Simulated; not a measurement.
# Rh, r2SCANh: a self-consistent calculation at fixed positions

Program: an electronic-structure code (development build), plane waves with its own PAW datasets. The system is an isolated atom, molecule or cluster in a periodic box.

## Input

Lengths are in Å, energies in eV and positions fractional. Keys for the starting density, mixing and convergence are left out.

```yaml
crystal:
  lattice:
    - [7.93745, 0.0, 0.0]
    - [0.0, 8.539485, 0.0]
    - [0.0, 0.0, 8.232904]
  atoms:
    - { symbol: Rh, position: [0.5, 0.5, 0.5], spin: 3.0 }
kpoints:
  mp_grid: { grid: [1, 1, 1], shift: [0, 0, 0] }
magnetization:
  spin_polarized: true
scf:
  occupations: { method: fermi_dirac }
hamiltonian:
  pseudopotentials: { kind: paw }
  xc: r2scanh
basis:
  ecutwfc: 500
```

## Result

- Free energy: -6409.7247 eV per cell, -6409.7247 eV per atom (its zero depends on the PAW datasets)
- Energy extrapolated to zero smearing: -6409.7247 eV per cell
- Valence electrons: 17
- k-points at the start of the run: 1
- Spin: collinear
- Total spin moment of the cell: about 3.0 μB

Electrons near each atom are the smooth valence density's integral over a sphere (radii in Å: Rh 1.40). The spheres may overlap, only waves up to 11 Å⁻¹ are summed, and the values aren't ionic charges. The spin moments are the program's own, from other spheres that don't overlap.

| Atom | Electrons | Spin moment, μB |
|---|---|---|
| Rh 1 | 15.60 | 2.98 |

Long-wave Fourier components of the smooth valence density, as its integral over the cell times exp(-iG·r), in electrons:

| h k l | d, Å | Re | Im |
|---|---|---|---|
| 0 1 0 | 8.540 | -15.9 | 0.00 |
| 0 0 1 | 8.233 | -15.8 | 0.00 |
| 1 0 0 | 7.937 | -15.7 | 0.00 |
| 0 1 1 | 5.927 | 14.9 | 0.00 |
| 0 1 -1 | 5.927 | 14.9 | 0.00 |
| 1 1 0 | 5.814 | 14.8 | 0.00 |
| 1 -1 0 | 5.814 | 14.8 | 0.00 |
| 1 0 1 | 5.714 | 14.7 | 0.00 |
| 1 0 -1 | 5.714 | 14.7 | 0.00 |
| 1 1 1 | 4.749 | -13.9 | 0.00 |
| 1 1 -1 | 4.749 | -13.8 | 0.00 |
| 1 -1 1 | 4.749 | -13.9 | 0.00 |
| 1 -1 -1 | 4.749 | -13.8 | 0.00 |
| 0 2 0 | 4.270 | 13.3 | 0.00 |

This state isn't known to be the ground state.
